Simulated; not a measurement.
# O8Be6Sr2, a composed functional: a self-consistent calculation at fixed positions

Program: an electronic-structure code (development build), plane waves with its own PAW datasets. The cell is a crystal's, with a point defect. It was generated, and needn't be a real material.

## Input

Lengths are in Å, energies in eV and positions fractional. Keys for the starting density, mixing and convergence are left out.

```yaml
crystal:
  lattice:
    - [4.591754, -0.029087, -0.085048]
    - [-2.321067, 4.046302, 0.008825]
    - [-0.165245, -0.075605, 9.316818]
  atoms:
    - { symbol: O, position: [0.667072, 0.33162, 0.246977] }
    - { symbol: Be, position: [0.340016, 0.664146, 0.749171] }
    - { symbol: Be, position: [0.000523, 0.002513, 0.9991] }
    - { symbol: Be, position: [0.002547, 0.016748, 0.505211] }
    - { symbol: O, position: [0.659336, 0.99894, 0.001252] }
    - { symbol: O, position: [0.329212, 0.331025, 0.500643] }
    - { symbol: O, position: [0.994556, 0.663569, 0.000707] }
    - { symbol: O, position: [0.65557, 0.984037, 0.497218] }
    - { symbol: O, position: [0.347163, 0.344081, 0.001877] }
    - { symbol: O, position: [0.997612, 0.660446, 0.501248] }
    - { symbol: Sr, position: [0.332857, 0.671825, 0.254524] }
    - { symbol: Sr, position: [0.661242, 0.322747, 0.748616] }
    - { symbol: O, position: [0.330523, 0.674951, 0.563606] }
    - { symbol: Be, position: [0.336511, 0.667292, 0.92834] }
    - { symbol: Be, position: [0.663314, 0.333393, 0.072254] }
    - { symbol: Be, position: [0.649242, 0.321956, 0.428266] }
kpoints:
  mp_grid: { grid: [5, 5, 2], shift: [0.5, 0.5, 0.5] }
magnetization:
  spin_polarized: false
scf:
  occupations: { method: cold, width: 0.0119 }
  lower_state_search: "off"
hamiltonian:
  pseudopotentials: { kind: paw }
  xc: { exchange: { slater: 0.2, b88: 0.8 }, correlation: pbe }
basis:
  ecutwfc: 420
```

## Result

- Free energy: -12121.1278 eV per cell, -757.5705 eV per atom (its zero depends on the PAW datasets)
- Energy extrapolated to zero smearing: -12121.1277 eV per cell
- Valence electrons: 80
- k-points at the start of the run: 25
- Spin: not polarised

Electrons near each atom are the smooth valence density's integral over a sphere (radii in Å: O 0.95, Be 1.31, Sr 1.40). The spheres may overlap, only waves up to 11 Å⁻¹ are summed, and the values aren't ionic charges.

| Atom | Electrons |
|---|---|
| O 1 | 5.73 |
| Be 2 | 2.50 |
| Be 3 | 4.41 |
| Be 4 | 4.74 |
| O 5 | 5.84 |
| O 6 | 5.83 |
| O 7 | 5.82 |
| O 8 | 5.80 |
| O 9 | 5.85 |
| O 10 | 5.73 |
| Sr 11 | 8.03 |
| Sr 12 | 8.15 |
| O 13 | 5.61 |
| Be 14 | 3.84 |
| Be 15 | 4.42 |
| Be 16 | 3.86 |

Long-wave Fourier components of the smooth valence density, as the integral over the cell of the density times exp(-iG·r), in electrons:

| h k l | d, Å | Re | Im |
|---|---|---|---|
| 0 0 1 | 9.311 | -3.83 | -2.67 |
| 0 0 2 | 4.656 | 20.0 | -2.83 |
| 0 1 0 | 4.031 | -11.1 | 0.12 |
| 1 -1 0 | 4.011 | -12.0 | -0.26 |
| 1 0 0 | 3.966 | -12.4 | -0.03 |
| 0 1 -1 | 3.722 | -1.06 | -4.75 |
| 1 -1 -1 | 3.715 | -0.34 | -4.94 |
| 1 0 -1 | 3.702 | 3.45 | 2.50 |
| 0 1 1 | 3.677 | 3.61 | -1.84 |
| 1 -1 1 | 3.653 | 3.99 | -2.15 |
| 1 0 1 | 3.598 | -0.49 | 5.13 |
| 0 0 3 | 3.104 | -1.13 | 7.02 |
| 1 0 -2 | 3.080 | 7.91 | -6.64 |
| 1 -1 -2 | 3.075 | 5.43 | 4.29 |

This state isn't known to be the ground state.
